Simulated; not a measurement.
# CoO3Ba, r2SCAN50: a self-consistent calculation at fixed positions

Program: an electronic-structure code (development build), plane waves with its own PAW datasets. The cell is a known structure type with other elements put in, at an estimated volume. It was generated, and needn't be a real material.

## Input

Lengths are in Å, energies in eV and positions fractional. Keys for the starting density, mixing and convergence are left out.

```yaml
crystal:
  lattice:
    - [3.875051, 0.0, 0.0]
    - [0.0, 3.875051, 0.0]
    - [0.0, 0.0, 3.907574]
  atoms:
    - { symbol: Co, position: [0.5, 0.5, 0.51], spin: 3.0 }
    - { symbol: O, position: [0.5, 0.0, 0.479] }
    - { symbol: O, position: [0.0, 0.5, 0.479] }
    - { symbol: O, position: [0.5, 0.5, 0.978] }
    - { symbol: Ba, position: [0.0, 0.0, 0.0] }
kpoints:
  mp_grid: { grid: [5, 5, 5], shift: [0, 0, 0] }
magnetization:
  spin_polarized: true
scf:
  occupations: { method: fermi_dirac }
hamiltonian:
  pseudopotentials: { kind: paw }
  xc: r2scan50
basis:
  ecutwfc: 500
```

## Result

- Free energy: -12796.6733 eV per cell, -2559.3347 eV per atom (its zero depends on the PAW datasets)
- Energy extrapolated to zero smearing: -12796.6733 eV per cell
- Valence electrons: 45
- k-points at the start of the run: 18
- Spin: collinear
- Total spin moment of the cell: about 5.0 μB

Electrons near each atom are the smooth valence density's integral over a sphere (radii in Å: Co 1.39, O 0.95, Ba 1.40). The spheres may overlap, only waves up to 11 Å⁻¹ are summed, and the values aren't ionic charges. The spin moments are the program's own, from other spheres that don't overlap.

| Atom | Electrons | Spin moment, μB |
|---|---|---|
| Co 1 | 17.35 | 3.25 |
| O 2 | 5.59 | 0.90 |
| O 3 | 5.82 | 0.26 |
| O 4 | 5.83 | 0.29 |
| Ba 5 | 7.44 | 0.01 |

Long-wave Fourier components of the smooth valence density, as the integral over the cell of the density times exp(-iG·r), in electrons:

| h k l | d, Å | Re | Im |
|---|---|---|---|
| 0 0 1 | 3.908 | -13.4 | 0.26 |
| 0 1 0 | 3.875 | -14.0 | 0.00 |
| 1 0 0 | 3.875 | -13.5 | 0.00 |
| 0 1 1 | 2.752 | 10.5 | -1.33 |
| 0 1 -1 | 2.752 | 10.5 | 1.33 |
| 1 0 1 | 2.752 | 10.1 | -1.38 |
| 1 0 -1 | 2.752 | 10.1 | 1.38 |
| 1 1 0 | 2.740 | 10.3 | 0.00 |
| 1 -1 0 | 2.740 | 10.3 | 0.00 |
| 1 1 1 | 2.244 | 1.82 | 2.09 |
| 1 1 -1 | 2.244 | 1.82 | -2.09 |
| 1 -1 1 | 2.244 | 1.82 | 2.09 |
| 1 -1 -1 | 2.244 | 1.82 | -2.09 |
| 0 0 2 | 1.954 | 18.5 | 1.14 |

This state isn't known to be the ground state. A hybrid can settle in a wrong state on a partly filled d or f shell, so these values are doubtful.
